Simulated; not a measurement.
# O8V2Dy2, PBE: a self-consistent calculation at fixed positions

Program: an electronic-structure code (development build), plane waves with its own PAW datasets. The cell matches entry 1527822 of the Crystallography Open Database, at 1.043 times its volume per atom.

## Input

Lengths are in Å, energies in eV and positions fractional. Keys for the starting density, mixing and convergence are left out.

```yaml
crystal:
  lattice:
    - [-3.60062, 3.60062, 3.179702]
    - [3.60062, -3.60062, 3.179702]
    - [3.60062, 3.60062, -3.179702]
  atoms:
    - { symbol: O, position: [0.54, 0.35, 0.19] }
    - { symbol: O, position: [0.1, 0.41, 0.31] }
    - { symbol: O, position: [0.16, 0.35, 0.81] }
    - { symbol: O, position: [0.1, 0.79, 0.69] }
    - { symbol: O, position: [0.21, 0.9, 0.31] }
    - { symbol: O, position: [0.65, 0.46, 0.81] }
    - { symbol: O, position: [0.59, 0.9, 0.69] }
    - { symbol: O, position: [0.65, 0.84, 0.19] }
    - { symbol: V, position: [0.5, 0.5, 0.0] }
    - { symbol: V, position: [0.25, 0.75, 0.5] }
    - { symbol: Dy, position: [0.0, 0.0, 0.0] }
    - { symbol: Dy, position: [0.75, 0.25, 0.5] }
kpoints:
  mp_grid: { grid: [4, 4, 4], shift: [0.5, 0.5, 0.5] }
magnetization:
  spin_polarized: false
scf:
  occupations: { method: fermi_dirac }
  lower_state_search: "off"
hamiltonian:
  pseudopotentials: { kind: paw }
  xc: pbe
basis:
  ecutwfc: 420
```

## Result

- Free energy: -31581.1417 eV per cell, -2631.7618 eV per atom (its zero depends on the PAW datasets)
- Energy extrapolated to zero smearing: -31580.3004 eV per cell
- Valence electrons: 114
- k-points at the start of the run: 11
- Spin: not polarised

Electrons near each atom are the smooth valence density's integral over a sphere (radii in Å: O 0.95, V 1.40, Dy 1.40). The spheres may overlap, only waves up to 11 Å⁻¹ are summed, and the values aren't ionic charges.

| Atom | Electrons |
|---|---|
| O 1 | 5.75 |
| O 2 | 5.75 |
| O 3 | 5.75 |
| O 4 | 5.75 |
| O 5 | 5.75 |
| O 6 | 5.75 |
| O 7 | 5.75 |
| O 8 | 5.75 |
| V 9 | 15.50 |
| V 10 | 15.50 |
| Dy 11 | 17.76 |
| Dy 12 | 17.76 |

Long-wave Fourier components of the smooth valence density, as its integral over the cell times exp(-iG·r), in electrons:

| h k l | d, Å | Re | Im |
|---|---|---|---|
| 0 1 0 | 4.767 | 2.38 | -2.38 |
| 0 1 -1 | 4.767 | 2.38 | 2.38 |
| 1 0 0 | 4.767 | 2.38 | 2.38 |
| 1 0 -1 | 4.767 | 2.38 | -2.38 |
| 1 -1 1 | 3.601 | 51.7 | 0.00 |
| 1 -1 -1 | 3.601 | 51.7 | 0.00 |
| 0 1 1 | 2.873 | -1.63 | -1.63 |
| 0 1 -2 | 2.873 | -1.63 | 1.63 |
| 1 0 1 | 2.873 | -1.63 | 1.63 |
| 1 0 -2 | 2.873 | -1.63 | -1.63 |
| 1 -2 0 | 2.873 | -1.63 | 1.63 |
| 1 -2 1 | 2.873 | -1.63 | -1.63 |
| 2 -1 0 | 2.873 | -1.63 | 1.63 |
| 2 -1 -1 | 2.873 | -1.63 | -1.63 |

This state isn't known to be the ground state.
